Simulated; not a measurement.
# ZrNi2P2, PBE: a self-consistent calculation at fixed positions

Program: an electronic-structure code (development build), plane waves with its own PAW datasets. The cell is a known structure type with other elements put in, at an estimated volume. It was generated, and needn't be a real material.

## Input

Lengths are in Å, energies in eV and positions fractional. Keys for the starting density, mixing and convergence are left out.

```yaml
crystal:
  lattice:
    - [0.0, 3.700466, 0.0]
    - [3.700466, 0.0, 0.0]
    - [1.850233, 1.850233, -4.489521]
  atoms:
    - { symbol: Zr, position: [0.0, 0.0, 0.0] }
    - { symbol: Ni, position: [0.75, 0.25, 0.5] }
    - { symbol: Ni, position: [0.25, 0.75, 0.5] }
    - { symbol: P, position: [0.376, 0.376, 0.248] }
    - { symbol: P, position: [0.624, 0.624, 0.752] }
kpoints:
  mp_grid: { grid: [5, 5, 4], shift: [0.5, 0.5, 0.0] }
magnetization:
  spin_polarized: false
scf:
  occupations: { method: fermi_dirac, width: 0.0312 }
  lower_state_search: "off"
hamiltonian:
  pseudopotentials: { kind: paw }
  xc: pbe
basis:
  ecutwfc: 420
```

## Result

- Free energy: -17378.6924 eV per cell, -3475.7385 eV per atom (its zero depends on the PAW datasets)
- Energy extrapolated to zero smearing: -17378.6913 eV per cell
- Valence electrons: 58
- k-points at the start of the run: 33
- Spin: not polarised

Electrons near each atom are the smooth valence density's integral over a sphere (radii in Å: Zr 1.40, Ni 1.38, P 1.39). The spheres may overlap, only waves up to 11 Å⁻¹ are summed, and the values aren't ionic charges.

| Atom | Electrons |
|---|---|
| Zr 1 | 10.09 |
| Ni 2 | 18.67 |
| Ni 3 | 18.67 |
| P 4 | 5.59 |
| P 5 | 5.59 |

Long-wave Fourier components of the smooth valence density, as its integral over the cell times exp(-iG·r), in electrons:

| h k l | d, Å | Re | Im |
|---|---|---|---|
| 0 0 1 | 4.489 | -23.0 | 0.00 |
| 0 1 0 | 3.421 | 3.60 | 0.00 |
| 0 1 1 | 3.421 | 3.60 | 0.00 |
| 1 0 0 | 3.421 | 3.60 | 0.00 |
| 1 0 1 | 3.421 | 3.60 | 0.00 |
| 1 1 1 | 2.617 | -18.0 | 0.00 |
| 1 -1 0 | 2.617 | -18.0 | 0.00 |
| 0 1 2 | 2.327 | 5.27 | 0.00 |
| 0 1 -1 | 2.327 | 5.27 | 0.00 |
| 1 0 2 | 2.327 | 5.27 | 0.00 |
| 1 0 -1 | 2.327 | 5.27 | 0.00 |
| 1 1 0 | 2.261 | 27.0 | 0.00 |
| 1 1 2 | 2.261 | 27.0 | 0.00 |
| 1 -1 1 | 2.261 | 27.0 | 0.00 |

This state isn't known to be the ground state.
